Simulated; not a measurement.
# P2I4, LDA: a self-consistent calculation at fixed positions

Program: an electronic-structure code (development build), plane waves with its own PAW datasets. The cell is strained, with displaced atoms. It was generated, and needn't be a real material.

## Input

Lengths are in Å, energies in eV and positions fractional. Keys for the starting density, mixing and convergence are left out.

```yaml
crystal:
  lattice:
    - [4.442511, -0.034564, 0.026053]
    - [0.94892, 6.936924, -0.045459]
    - [2.068758, 0.827064, 7.018141]
  atoms:
    - { symbol: P, position: [0.599501, 0.134649, 0.958244] }
    - { symbol: P, position: [0.403661, 0.853084, 0.041308] }
    - { symbol: I, position: [0.446307, 0.25152, 0.666798] }
    - { symbol: I, position: [0.547761, 0.766954, 0.338849] }
    - { symbol: I, position: [0.177674, 0.308541, 0.207065] }
    - { symbol: I, position: [0.811315, 0.675481, 0.807398] }
kpoints:
  mp_grid: { grid: [4, 3, 3], shift: [0.5, 0.0, 0.5] }
magnetization:
  spin_polarized: false
scf:
  occupations: { method: cold, width: 0.0121 }
  lower_state_search: "off"
hamiltonian:
  pseudopotentials: { kind: paw }
  xc: lda
basis:
  ecutwfc: 420
```

## Result

- Free energy: -30875.2469 eV per cell, -5145.8745 eV per atom (its zero depends on the PAW datasets)
- Energy extrapolated to zero smearing: -30875.2469 eV per cell
- Valence electrons: 78
- k-points at the start of the run: 18
- Spin: not polarised

Electrons near each atom are the smooth valence density's integral over a sphere (radii in Å: P 1.39, I 1.40). The spheres may overlap, only waves up to 11 Å⁻¹ are summed, and the values aren't ionic charges.

| Atom | Electrons |
|---|---|
| P 1 | 4.50 |
| P 2 | 4.57 |
| I 3 | 15.09 |
| I 4 | 15.09 |
| I 5 | 15.05 |
| I 6 | 15.08 |

Long-wave Fourier components of the smooth valence density, as its integral over the cell times exp(-iG·r), in electrons:

| h k l | d, Å | Re | Im |
|---|---|---|---|
| 0 0 1 | 7.012 | 1.66 | -0.16 |
| 0 1 0 | 6.900 | -5.67 | -0.52 |
| 0 1 1 | 5.220 | 0.85 | -1.66 |
| 0 1 -1 | 4.664 | -1.30 | 2.94 |
| 1 0 0 | 4.240 | -18.4 | -0.06 |
| 1 0 1 | 4.165 | -4.79 | 0.26 |
| 1 1 1 | 3.842 | -23.9 | 0.51 |
| 1 1 0 | 3.770 | -32.5 | -1.69 |
| 0 0 2 | 3.506 | -25.1 | 2.06 |
| 1 -1 0 | 3.473 | 16.9 | 0.42 |
| 0 2 0 | 3.450 | -38.1 | 1.00 |
| 1 -1 1 | 3.342 | 31.6 | -0.14 |
| 0 1 2 | 3.278 | -20.3 | 2.17 |
| 1 0 -1 | 3.256 | 23.7 | 1.92 |

This state isn't known to be the ground state.
